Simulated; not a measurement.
# Cs2Sm2Zn2Te6, a composed functional: a self-consistent calculation at fixed positions

Program: an electronic-structure code (development build), plane waves with its own PAW datasets. The cell is a slab in vacuum. It was generated, and needn't be a real material.

## Input

Lengths are in Å, energies in eV and positions fractional. Keys for the starting density, mixing and convergence are left out.

```yaml
crystal:
  lattice:
    - [10.865604, 0.0, 0.0]
    - [0.018364, 11.953902, 0.0]
    - [0.0, 0.0, 19.73880936]
  atoms:
    - { symbol: Cs, position: [0.702623, 0.7526, 0.54115003] }
    - { symbol: Cs, position: [0.558117, 0.251016, 0.45855569] }
    - { symbol: Sm, position: [0.127794, 0.001818, 0.49989868] }
    - { symbol: Sm, position: [0.123219, 0.506154, 0.49968173] }
    - { symbol: Zn, position: [0.309076, 0.750068, 0.56937626] }
    - { symbol: Zn, position: [0.955434, 0.250843, 0.43062375] }
    - { symbol: Te, position: [0.412332, 0.937936, 0.52170794] }
    - { symbol: Te, position: [0.846554, 0.438652, 0.47487235] }
    - { symbol: Te, position: [0.852962, 0.054795, 0.47838443] }
    - { symbol: Te, position: [0.414868, 0.561593, 0.52297458] }
    - { symbol: Te, position: [0.059595, 0.748471, 0.52846788] }
    - { symbol: Te, position: [0.200312, 0.256489, 0.46679923] }
kpoints:
  mp_grid: { grid: [2, 2, 1], shift: [0.0, 0.5, 0.0] }
magnetization:
  spin_polarized: false
scf:
  occupations: { method: fermi_dirac, width: 0.0603 }
  lower_state_search: "off"
hamiltonian:
  pseudopotentials: { kind: paw }
  xc: { exchange: rpw86, correlation: pbe }
efield:
  axis: 3
  dipole_correction: true
basis:
  ecutwfc: 420
```

## Result

- Free energy: -76949.2736 eV per cell, -6412.4395 eV per atom (its zero depends on the PAW datasets)
- Energy extrapolated to zero smearing: -76949.1109 eV per cell
- Valence electrons: 170
- k-points at the start of the run: 2
- Spin: not polarised

Electrons near each atom are the smooth valence density's integral over a sphere (radii in Å: Cs 1.40, Sm 1.40, Zn 1.40, Te 1.40). The spheres may overlap, only waves up to 11 Å⁻¹ are summed, and the values aren't ionic charges.

| Atom | Electrons |
|---|---|
| Cs 1 | 6.65 |
| Cs 2 | 6.65 |
| Sm 3 | 13.58 |
| Sm 4 | 13.59 |
| Zn 5 | 11.03 |
| Zn 6 | 11.02 |
| Te 7 | 14.08 |
| Te 8 | 14.09 |
| Te 9 | 14.08 |
| Te 10 | 14.07 |
| Te 11 | 14.15 |
| Te 12 | 14.13 |

Long-wave Fourier components of the smooth valence density, as its integral over the cell times exp(-iG·r), in electrons:

| h k l | d, Å | Re | Im |
|---|---|---|---|
| 0 0 1 | 19.739 | -163 | -0.72 |
| 0 1 0 | 11.954 | -0.55 | 1.11 |
| 1 0 0 | 10.866 | 28.7 | -29.3 |
| 0 1 1 | 10.225 | -22.3 | -0.82 |
| 0 1 -1 | 10.225 | 23.2 | -1.55 |
| 0 0 2 | 9.869 | 144 | 1.32 |
| 1 0 1 | 9.519 | -19.4 | 18.5 |
| 1 0 -1 | 9.519 | -36.3 | 38.3 |
| 1 1 0 | 8.047 | 15.2 | -16.4 |
| 1 -1 0 | 8.034 | -15.1 | 16.6 |
| 0 1 2 | 7.611 | 41.1 | 0.74 |
| 0 1 -2 | 7.611 | -41.5 | 2.07 |
| 1 1 1 | 7.451 | -17.9 | 19.4 |
| 1 1 -1 | 7.451 | -10.3 | 10.7 |

This state isn't known to be the ground state.
